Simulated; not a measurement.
# Se3In6, r2SCAN: a self-consistent calculation at fixed positions

Program: an electronic-structure code (development build), plane waves with its own PAW datasets. The cell is a slab in vacuum. It was generated, and needn't be a real material.

## Input

Lengths are in Å, energies in eV and positions fractional. Keys for the starting density, mixing and convergence are left out.

```yaml
crystal:
  lattice:
    - [4.722753, 0.0, 0.0]
    - [0.066093, 6.670728, 0.0]
    - [0.0, 0.0, 18.030406]
  atoms:
    - { symbol: Se, position: [0.806156, 0.271722, 0.081275] }
    - { symbol: Se, position: [0.249862, 0.770102, 0.192598] }
    - { symbol: Se, position: [0.758805, 0.24815, 0.34371] }
    - { symbol: In, position: [0.22446, 0.500154, 0.055193] }
    - { symbol: In, position: [0.751614, 0.003796, 0.224067] }
    - { symbol: In, position: [0.30761, 0.477485, 0.329214] }
    - { symbol: In, position: [0.285005, 0.001302, 0.0817] }
    - { symbol: In, position: [0.731976, 0.509934, 0.198529] }
    - { symbol: In, position: [0.286627, 0.006999, 0.321809] }
kpoints:
  mp_grid: { grid: [4, 3, 1], shift: [0.0, 0.0, 0.0] }
magnetization:
  spin_polarized: false
scf:
  occupations: { method: fermi_dirac }
  lower_state_search: "off"
hamiltonian:
  pseudopotentials: { kind: paw }
  xc: r2scan
basis:
  ecutwfc: 500
```

## Result

- Free energy: -50103.5241 eV per cell, -5567.0582 eV per atom (its zero depends on the PAW datasets)
- Energy extrapolated to zero smearing: -50103.4642 eV per cell
- Valence electrons: 126
- k-points at the start of the run: 7
- Spin: not polarised

Electrons near each atom are the smooth valence density's integral over a sphere (radii in Å: Se 1.40, In 1.40). The spheres may overlap, only waves up to 11 Å⁻¹ are summed, and the values aren't ionic charges.

| Atom | Electrons |
|---|---|
| Se 1 | 15.08 |
| Se 2 | 15.15 |
| Se 3 | 15.08 |
| In 4 | 11.41 |
| In 5 | 11.51 |
| In 6 | 11.40 |
| In 7 | 11.44 |
| In 8 | 11.45 |
| In 9 | 11.45 |

Long-wave Fourier components of the smooth valence density, as its integral over the cell times exp(-iG·r), in electrons:

| h k l | d, Å | Re | Im |
|---|---|---|---|
| 0 0 1 | 18.030 | 28.1 | -93.5 |
| 0 0 2 | 9.015 | -28.8 | -18.5 |
| 0 1 0 | 6.671 | 0.18 | -16.3 |
| 0 1 1 | 6.256 | -10.2 | -1.66 |
| 0 1 -1 | 6.256 | 3.80 | 5.00 |
| 0 0 3 | 6.010 | 15.5 | -11.7 |
| 0 1 2 | 5.362 | 4.65 | -10.7 |
| 0 1 -2 | 5.362 | -19.5 | -12.3 |
| 1 0 0 | 4.723 | -2.13 | -6.26 |
| 1 0 1 | 4.568 | 4.42 | -1.77 |
| 1 0 -1 | 4.568 | 6.48 | -9.27 |
| 0 0 4 | 4.508 | -12.2 | -29.7 |
| 0 1 3 | 4.465 | -24.6 | -21.6 |
| 0 1 -3 | 4.465 | 19.2 | -32.9 |

This state isn't known to be the ground state.
